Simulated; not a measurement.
# Cs2Be6Se4, PBEsol: a self-consistent calculation at fixed positions

Program: an electronic-structure code (development build), plane waves with its own PAW datasets. The cell is a known structure type with other elements put in, at an estimated volume. It was generated, and needn't be a real material.

## Input

Lengths are in Å, energies in eV and positions fractional. Keys for the starting density, mixing and convergence are left out.

```yaml
crystal:
  lattice:
    - [0.0, 4.09771, 0.0]
    - [7.723921, -2.048855, 0.0]
    - [3.227051, 0.0, -7.748677]
  atoms:
    - { symbol: Cs, position: [0.1369, 0.2738, 0.9542] }
    - { symbol: Cs, position: [0.8631, 0.7262, 0.0458] }
    - { symbol: Be, position: [0.5903, 0.1806, 0.3615] }
    - { symbol: Be, position: [0.4097, 0.8194, 0.6385] }
    - { symbol: Se, position: [0.522, 0.044, 0.7704] }
    - { symbol: Se, position: [0.478, 0.956, 0.2296] }
    - { symbol: Be, position: [0.0566, 0.1132, 0.6005] }
    - { symbol: Be, position: [0.9434, 0.8868, 0.3995] }
    - { symbol: Se, position: [0.1945, 0.389, 0.3152] }
    - { symbol: Se, position: [0.8055, 0.611, 0.6848] }
    - { symbol: Be, position: [0.6891, 0.3782, 0.5585] }
    - { symbol: Be, position: [0.3109, 0.6218, 0.4415] }
kpoints:
  mp_grid: { grid: [5, 3, 3], shift: [0.5, 0.5, 0.5] }
magnetization:
  spin_polarized: false
scf:
  occupations: { method: fermi_dirac }
  lower_state_search: "off"
hamiltonian:
  pseudopotentials: { kind: paw }
  xc: pbesol
basis:
  ecutwfc: 420
```

## Result

- Free energy: -33408.9666 eV per cell, -2784.0806 eV per atom (its zero depends on the PAW datasets)
- Energy extrapolated to zero smearing: -33408.8824 eV per cell
- Valence electrons: 94
- k-points at the start of the run: 23
- Spin: not polarised

Electrons near each atom are the smooth valence density's integral over a sphere (radii in Å: Cs 1.40, Be 1.31, Se 1.40). The spheres may overlap, only waves up to 11 Å⁻¹ are summed, and the values aren't ionic charges.

| Atom | Electrons |
|---|---|
| Cs 1 | 6.72 |
| Cs 2 | 6.72 |
| Be 3 | 1.52 |
| Be 4 | 1.52 |
| Se 5 | 15.07 |
| Se 6 | 15.07 |
| Be 7 | 1.53 |
| Be 8 | 1.53 |
| Se 9 | 14.98 |
| Se 10 | 14.98 |
| Be 11 | 1.49 |
| Be 12 | 1.49 |

Long-wave Fourier components of the smooth valence density, as its integral over the cell times exp(-iG·r), in electrons:

| h k l | d, Å | Re | Im |
|---|---|---|---|
| 0 0 1 | 7.749 | -1.68 | 0.00 |
| 0 1 0 | 7.130 | 5.05 | 0.00 |
| 0 1 1 | 6.680 | 4.29 | 0.00 |
| 0 1 -1 | 4.461 | 15.1 | 0.00 |
| 0 1 2 | 4.136 | 6.48 | 0.00 |
| 1 0 0 | 3.938 | -10.8 | 0.00 |
| 1 -1 0 | 3.938 | -10.8 | 0.00 |
| 0 0 2 | 3.874 | -32.1 | 0.00 |
| 0 2 1 | 3.849 | 27.2 | 0.00 |
| 1 0 1 | 3.672 | -23.0 | 0.00 |
| 1 -1 -1 | 3.672 | -23.0 | 0.00 |
| 0 2 0 | 3.565 | 16.5 | 0.00 |
| 1 0 -1 | 3.369 | 19.8 | 0.00 |
| 1 -1 1 | 3.369 | 19.8 | 0.00 |

This state isn't known to be the ground state.
